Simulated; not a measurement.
# ReS2Li, BLYP: a self-consistent calculation at fixed positions

Program: an electronic-structure code (development build), plane waves with its own PAW datasets. The cell is a known structure type with other elements put in, at an estimated volume. It was generated, and needn't be a real material.

## Input

Lengths are in Å, energies in eV and positions fractional. Keys for the starting density, mixing and convergence are left out.

```yaml
crystal:
  lattice:
    - [1.76659, 3.05982, 0.0]
    - [-1.76659, 3.05982, 0.0]
    - [0.0, 0.0, 6.154439]
  atoms:
    - { symbol: Re, position: [0.0, 0.0, 0.0] }
    - { symbol: S, position: [0.3333, 0.3334, 0.2247] }
    - { symbol: S, position: [0.6667, 0.6666, 0.7753] }
    - { symbol: Li, position: [0.0, 0.0, 0.5] }
kpoints:
  mp_grid: { grid: [6, 6, 3], shift: [0.0, 0.0, 0.5] }
magnetization:
  spin_polarized: false
scf:
  occupations: { method: fermi_dirac }
  lower_state_search: "off"
hamiltonian:
  pseudopotentials: { kind: paw }
  xc: blyp
basis:
  ecutwfc: 420
```

## Result

- Free energy: -12912.8388 eV per cell, -3228.2097 eV per atom (its zero depends on the PAW datasets)
- Energy extrapolated to zero smearing: -12912.7603 eV per cell
- Valence electrons: 30
- k-points at the start of the run: 34
- Spin: not polarised

Electrons near each atom are the smooth valence density's integral over a sphere (radii in Å: Re 1.40, S 1.32, Li 1.40). The spheres may overlap, only waves up to 11 Å⁻¹ are summed, and the values aren't ionic charges.

| Atom | Electrons |
|---|---|
| Re 1 | 13.65 |
| S 2 | 5.55 |
| S 3 | 5.55 |
| Li 4 | 2.67 |

Long-wave Fourier components of the smooth valence density, as its integral over the cell times exp(-iG·r), in electrons:

| h k l | d, Å | Re | Im |
|---|---|---|---|
| 0 0 1 | 6.154 | 11.8 | 0.00 |
| 0 0 2 | 3.077 | 4.99 | 0.00 |
| 0 1 0 | 3.060 | 7.53 | 0.00 |
| 1 0 0 | 3.060 | 7.53 | 0.00 |
| 1 1 0 | 3.060 | 7.53 | 0.00 |
| 0 1 1 | 2.740 | 1.50 | 0.00 |
| 0 1 -1 | 2.740 | 9.16 | 0.00 |
| 1 0 1 | 2.740 | 1.50 | 0.00 |
| 1 0 -1 | 2.740 | 9.16 | 0.00 |
| 1 1 1 | 2.740 | 9.16 | 0.00 |
| 1 1 -1 | 2.740 | 1.50 | 0.00 |
| 0 1 2 | 2.170 | 7.31 | 0.00 |
| 0 1 -2 | 2.170 | 8.45 | 0.00 |
| 1 0 2 | 2.170 | 7.31 | 0.00 |

This state isn't known to be the ground state.
